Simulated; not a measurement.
# B8Mo2Th2, a composed functional: a self-consistent calculation at fixed positions

Program: an electronic-structure code (development build), plane waves with its own PAW datasets. The cell is disordered. It was generated, and needn't be a real material.

## Input

Lengths are in Å, energies in eV and positions fractional. Keys for the starting density, mixing and convergence are left out.

```yaml
crystal:
  lattice:
    - [5.206183, 1.239742, 0.516311]
    - [-3.806194, 5.115916, -0.155951]
    - [0.679042, -0.121462, 4.794112]
  atoms:
    - { symbol: B, position: [0.029819, 0.436387, 0.22764] }
    - { symbol: B, position: [0.894804, 0.141822, 0.93582] }
    - { symbol: Mo, position: [0.345404, 0.381342, 0.433786] }
    - { symbol: Mo, position: [0.016383, 0.999621, 0.248987] }
    - { symbol: B, position: [0.474316, 0.197027, 0.040097] }
    - { symbol: B, position: [0.647078, 0.777045, 0.540042] }
    - { symbol: B, position: [0.214472, 0.378418, 0.890371] }
    - { symbol: B, position: [0.853423, 0.606006, 0.440733] }
    - { symbol: B, position: [0.751208, 0.086402, 0.623886] }
    - { symbol: B, position: [0.921003, 0.577722, 0.989213] }
    - { symbol: Th, position: [0.233585, 0.91195, 0.673068] }
    - { symbol: Th, position: [0.512551, 0.755363, 0.067121] }
kpoints:
  mp_grid: { grid: [4, 3, 4], shift: [0.5, 0.5, 0.5] }
magnetization:
  spin_polarized: false
scf:
  occupations: { method: fermi_dirac }
  lower_state_search: "off"
hamiltonian:
  pseudopotentials: { kind: paw }
  xc: { exchange: r2scan, correlation: pbe }
basis:
  ecutwfc: 500
```

## Result

- Free energy: -37662.7033 eV per cell, -3138.5586 eV per atom (its zero depends on the PAW datasets)
- Energy extrapolated to zero smearing: -37662.6164 eV per cell
- Valence electrons: 76
- k-points at the start of the run: 24
- Spin: not polarised

Electrons near each atom are the smooth valence density's integral over a sphere (radii in Å: B 1.15, Mo 1.40, Th 1.40). The spheres may overlap, only waves up to 11 Å⁻¹ are summed, and the values aren't ionic charges.

| Atom | Electrons |
|---|---|
| B 1 | 3.07 |
| B 2 | 3.12 |
| Mo 3 | 12.89 |
| Mo 4 | 13.29 |
| B 5 | 2.65 |
| B 6 | 3.29 |
| B 7 | 3.10 |
| B 8 | 2.89 |
| B 9 | 2.96 |
| B 10 | 2.62 |
| Th 11 | 8.98 |
| Th 12 | 8.98 |

Long-wave Fourier components of the smooth valence density, as its integral over the cell times exp(-iG·r), in electrons:

| h k l | d, Å | Re | Im |
|---|---|---|---|
| 0 1 0 | 5.854 | 7.62 | 2.33 |
| 1 0 0 | 4.848 | 2.11 | -11.8 |
| 0 0 1 | 4.715 | -3.97 | -10.6 |
| 1 -1 0 | 4.713 | 16.7 | 4.69 |
| 1 -1 1 | 3.777 | -4.66 | -9.09 |
| 1 0 1 | 3.759 | 1.44 | 0.66 |
| 0 1 -1 | 3.753 | 5.24 | 4.10 |
| 0 1 1 | 3.596 | 1.02 | 4.20 |
| 1 1 0 | 3.187 | 3.70 | 1.32 |
| 1 0 -1 | 3.096 | 2.18 | 9.94 |
| 1 -2 0 | 3.074 | 0.51 | 1.93 |
| 1 -1 -1 | 3.016 | -9.00 | 13.9 |
| 0 2 0 | 2.927 | 6.34 | 8.00 |
| 1 -2 1 | 2.798 | 10.6 | -12.9 |

This state isn't known to be the ground state.
